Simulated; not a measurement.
# InNRe3, r2SCAN: a self-consistent calculation at fixed positions

Program: an electronic-structure code (development build), plane waves with its own PAW datasets. The cell is a known structure type with other elements put in, at an estimated volume. It was generated, and needn't be a real material.

## Input

Lengths are in Å, energies in eV and positions fractional. Keys for the starting density, mixing and convergence are left out.

```yaml
crystal:
  lattice:
    - [4.096515, 0.0, 0.0]
    - [0.0, 4.096515, 0.0]
    - [0.0, 0.0, 4.096515]
  atoms:
    - { symbol: In, position: [0.0, 0.0, 0.0] }
    - { symbol: "N", position: [0.5, 0.5, 0.5] }
    - { symbol: Re, position: [0.5, 0.5, 0.0] }
    - { symbol: Re, position: [0.0, 0.5, 0.5] }
    - { symbol: Re, position: [0.5, 0.0, 0.5] }
kpoints:
  mp_grid: { grid: [5, 5, 5], shift: [0.5, 0.5, 0.5] }
magnetization:
  spin_polarized: false
scf:
  occupations: { method: fermi_dirac }
  lower_state_search: "off"
hamiltonian:
  pseudopotentials: { kind: paw }
  xc: r2scan
basis:
  ecutwfc: 500
```

## Result

- Free energy: -38636.6761 eV per cell, -7727.3352 eV per atom (its zero depends on the PAW datasets)
- Energy extrapolated to zero smearing: -38636.5951 eV per cell
- Valence electrons: 63
- k-points at the start of the run: 10
- Spin: not polarised

Electrons near each atom are the smooth valence density's integral over a sphere (radii in Å: In 1.40, N 1.02, Re 1.40). The spheres may overlap, only waves up to 11 Å⁻¹ are summed, and the values aren't ionic charges.

| Atom | Electrons |
|---|---|
| In 1 | 11.79 |
| N 2 | 5.41 |
| Re 3 | 13.98 |
| Re 4 | 13.98 |
| Re 5 | 13.98 |

Long-wave Fourier components of the smooth valence density, as its integral over the cell times exp(-iG·r), in electrons:

| h k l | d, Å | Re | Im |
|---|---|---|---|
| 0 0 1 | 4.096 | -5.10 | 0.00 |
| 0 1 0 | 4.096 | -5.10 | 0.00 |
| 1 0 0 | 4.096 | -5.10 | 0.00 |
| 0 1 1 | 2.897 | 2.50 | 0.00 |
| 0 1 -1 | 2.897 | 2.50 | 0.00 |
| 1 0 1 | 2.897 | 2.50 | 0.00 |
| 1 0 -1 | 2.897 | 2.50 | 0.00 |
| 1 1 0 | 2.897 | 2.50 | 0.00 |
| 1 -1 0 | 2.897 | 2.50 | 0.00 |
| 1 1 1 | 2.365 | 21.4 | 0.00 |
| 1 1 -1 | 2.365 | 21.4 | 0.00 |
| 1 -1 1 | 2.365 | 21.4 | 0.00 |
| 1 -1 -1 | 2.365 | 21.4 | 0.00 |
| 0 0 2 | 2.048 | 21.4 | 0.00 |

This state isn't known to be the ground state.
